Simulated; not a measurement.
# Cs2ZnN2, r2SCAN: a self-consistent calculation at fixed positions

Program: an electronic-structure code (development build), plane waves with its own PAW datasets. The cell is a known structure type with other elements put in, then strained and with its atoms displaced. It was generated, and needn't be a real material.

## Input

Lengths are in Å, energies in eV and positions fractional. Keys for the starting density, mixing and convergence are left out.

```yaml
crystal:
  lattice:
    - [-0.009286, 4.390088, 0.06406]
    - [4.317767, -0.009286, 0.107882]
    - [1.984636, 2.08969, -6.932636]
  atoms:
    - { symbol: Cs, position: [0.298442, 0.364959, 0.32088] }
    - { symbol: Cs, position: [0.684703, 0.64626, 0.674375] }
    - { symbol: Zn, position: [0.020591, 0.053655, 0.987377] }
    - { symbol: "N", position: [0.16737, 0.155686, 0.706378] }
    - { symbol: "N", position: [0.861017, 0.860712, 0.293757] }
kpoints:
  mp_grid: { grid: [4, 4, 3], shift: [0.5, 0.0, 0.0] }
magnetization:
  spin_polarized: false
scf:
  occupations: { method: fermi_dirac }
  lower_state_search: "off"
hamiltonian:
  pseudopotentials: { kind: paw }
  xc: r2scan
basis:
  ecutwfc: 500
```

## Result

- Free energy: -15462.7526 eV per cell, -3092.5505 eV per atom (its zero depends on the PAW datasets)
- Energy extrapolated to zero smearing: -15462.6709 eV per cell
- Valence electrons: 40
- k-points at the start of the run: 24
- Spin: not polarised

Electrons near each atom are the smooth valence density's integral over a sphere (radii in Å: Cs 1.40, Zn 1.40, N 1.02). The spheres may overlap, only waves up to 11 Å⁻¹ are summed, and the values aren't ionic charges.

| Atom | Electrons |
|---|---|
| Cs 1 | 6.71 |
| Cs 2 | 6.73 |
| Zn 3 | 11.25 |
| N 4 | 4.51 |
| N 5 | 4.46 |

Long-wave Fourier components of the smooth valence density, as its integral over the cell times exp(-iG·r), in electrons:

| h k l | d, Å | Re | Im |
|---|---|---|---|
| 0 0 1 | 7.010 | 1.98 | 0.79 |
| 1 0 0 | 4.223 | 11.0 | -1.89 |
| 0 1 0 | 4.181 | 8.04 | -3.26 |
| 1 0 1 | 4.154 | 8.40 | -1.40 |
| 0 1 1 | 4.067 | 10.5 | -2.63 |
| 0 0 2 | 3.505 | -2.64 | 1.27 |
| 0 1 -1 | 3.251 | 7.94 | -3.52 |
| 1 0 -1 | 3.247 | 8.58 | -0.95 |
| 1 0 2 | 3.154 | 8.39 | 1.34 |
| 0 1 2 | 3.095 | 8.25 | -1.21 |
| 1 -1 0 | 3.085 | 21.3 | 2.02 |
| 1 1 1 | 3.068 | 21.0 | -4.00 |
| 1 1 0 | 2.870 | 2.60 | -3.47 |
| 1 -1 1 | 2.839 | 5.62 | 2.31 |

This state isn't known to be the ground state.
